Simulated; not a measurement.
# Hf2Si2Te, PBE: a self-consistent calculation at fixed positions

Program: an electronic-structure code (development build), plane waves with its own PAW datasets. The cell is a crystal's, with a point defect. It was generated, and needn't be a real material.

## Input

Lengths are in Å, energies in eV and positions fractional. Keys for the starting density, mixing and convergence are left out.

```yaml
crystal:
  lattice:
    - [3.569093, -0.073924, -0.067604]
    - [-0.073924, 3.648749, -0.002381]
    - [-0.179234, -0.006312, 9.876565]
  atoms:
    - { symbol: Hf, position: [0.991595, 0.480956, 0.222317] }
    - { symbol: Hf, position: [0.474176, 0.017769, 0.782762] }
    - { symbol: Si, position: [0.996369, 0.969951, 0.983945] }
    - { symbol: Si, position: [0.463286, 0.495173, 0.005094] }
    - { symbol: Te, position: [0.459942, 0.002324, 0.348821] }
kpoints:
  mp_grid: { grid: [5, 5, 2], shift: [0.0, 0.0, 0.0] }
magnetization:
  spin_polarized: false
scf:
  occupations: { method: gaussian, width: 0.0685 }
  lower_state_search: "off"
hamiltonian:
  pseudopotentials: { kind: paw }
  xc: pbe
basis:
  ecutwfc: 420
```

## Result

- Free energy: -39694.8602 eV per cell, -7938.9720 eV per atom (its zero depends on the PAW datasets)
- Energy extrapolated to zero smearing: -39694.8583 eV per cell
- Valence electrons: 76
- k-points at the start of the run: 26
- Spin: not polarised

Electrons near each atom are the smooth valence density's integral over a sphere (radii in Å: Hf 1.40, Si 1.40, Te 1.40). The spheres may overlap, only waves up to 11 Å⁻¹ are summed, and the values aren't ionic charges.

| Atom | Electrons |
|---|---|
| Hf 1 | 24.07 |
| Hf 2 | 23.79 |
| Si 3 | 3.57 |
| Si 4 | 3.54 |
| Te 5 | 14.34 |

Long-wave Fourier components of the smooth valence density, as its integral over the cell times exp(-iG·r), in electrons:

| h k l | d, Å | Re | Im |
|---|---|---|---|
| 0 0 1 | 9.871 | 7.76 | -12.2 |
| 0 0 2 | 4.936 | -39.8 | 13.9 |
| 0 1 0 | 3.646 | 10.8 | -4.36 |
| 1 0 0 | 3.565 | -10.0 | -5.11 |
| 0 1 -1 | 3.423 | -5.13 | -28.7 |
| 0 1 1 | 3.418 | -5.82 | 27.7 |
| 1 0 -1 | 3.394 | 3.56 | 28.6 |
| 1 0 1 | 3.314 | 6.92 | -26.8 |
| 0 0 3 | 3.291 | -7.83 | -1.55 |
| 1 0 -2 | 2.942 | -1.44 | 23.2 |
| 0 1 -2 | 2.936 | -2.70 | -18.0 |
| 0 1 2 | 2.929 | -2.32 | 25.7 |
| 1 0 2 | 2.840 | 5.67 | -18.3 |
| 1 -1 0 | 2.603 | -37.3 | -5.30 |

This state isn't known to be the ground state.
